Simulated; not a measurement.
# Bi4Pr2Au2, r2SCAN: a self-consistent calculation at fixed positions

Program: an electronic-structure code (development build), plane waves with its own PAW datasets. The cell is strained, with displaced atoms. It was generated, and needn't be a real material.

## Input

Lengths are in Å, energies in eV and positions fractional. Keys for the starting density, mixing and convergence are left out.

```yaml
crystal:
  lattice:
    - [4.666882, -0.047302, -0.154359]
    - [-0.047302, 4.495898, 0.025895]
    - [-0.32947, 0.055272, 9.76796]
  atoms:
    - { symbol: Bi, position: [0.233744, 0.251065, 0.814992] }
    - { symbol: Bi, position: [0.736288, 0.77033, 0.142939] }
    - { symbol: Pr, position: [0.744617, 0.735569, 0.775325] }
    - { symbol: Pr, position: [0.248415, 0.206692, 0.238894] }
    - { symbol: Bi, position: [0.786692, 0.275135, 0.511912] }
    - { symbol: Bi, position: [0.271668, 0.769327, 0.52389] }
    - { symbol: Au, position: [0.791947, 0.275584, 0.979693] }
    - { symbol: Au, position: [0.249838, 0.738435, 0.003785] }
kpoints:
  mp_grid: { grid: [4, 4, 2], shift: [0.0, 0.0, 0.0] }
magnetization:
  spin_polarized: false
scf:
  occupations: { method: cold, width: 0.0782 }
  lower_state_search: standard
hamiltonian:
  pseudopotentials: { kind: paw }
  xc: r2scan
basis:
  ecutwfc: 500
```

## Result

- Free energy: -89869.4976 eV per cell, -11233.6872 eV per atom (its zero depends on the PAW datasets)
- Energy extrapolated to zero smearing: -89869.4894 eV per cell
- Valence electrons: 124
- k-points at the start of the run: 20
- Spin: not polarised

Electrons near each atom are the smooth valence density's integral over a sphere (radii in Å: Bi 1.40, Pr 1.40, Au 1.40). The spheres may overlap, only waves up to 11 Å⁻¹ are summed, and the values aren't ionic charges.

| Atom | Electrons |
|---|---|
| Bi 1 | 13.04 |
| Bi 2 | 13.13 |
| Pr 3 | 10.51 |
| Pr 4 | 10.39 |
| Bi 5 | 12.90 |
| Bi 6 | 12.92 |
| Au 7 | 18.12 |
| Au 8 | 18.11 |

Long-wave Fourier components of the smooth valence density, as its integral over the cell times exp(-iG·r), in electrons:

| h k l | d, Å | Re | Im |
|---|---|---|---|
| 0 0 1 | 9.751 | 25.2 | 6.80 |
| 0 0 2 | 4.876 | 25.1 | -3.09 |
| 1 0 0 | 4.658 | 5.03 | -0.63 |
| 0 1 0 | 4.495 | -1.06 | 0.50 |
| 1 0 -1 | 4.316 | 2.35 | 0.81 |
| 1 0 1 | 4.099 | 3.13 | 4.25 |
| 0 1 1 | 4.098 | 1.44 | -0.89 |
| 0 1 -1 | 4.066 | -5.73 | 7.44 |
| 1 0 -2 | 3.486 | -3.34 | 1.41 |
| 0 1 2 | 3.322 | 12.5 | 2.20 |
| 0 1 -2 | 3.288 | -21.5 | 6.43 |
| 1 -1 0 | 3.268 | -13.2 | 3.71 |
| 1 0 2 | 3.261 | 10.5 | 5.67 |
| 0 0 3 | 3.250 | -12.0 | 3.31 |

This state isn't known to be the ground state.
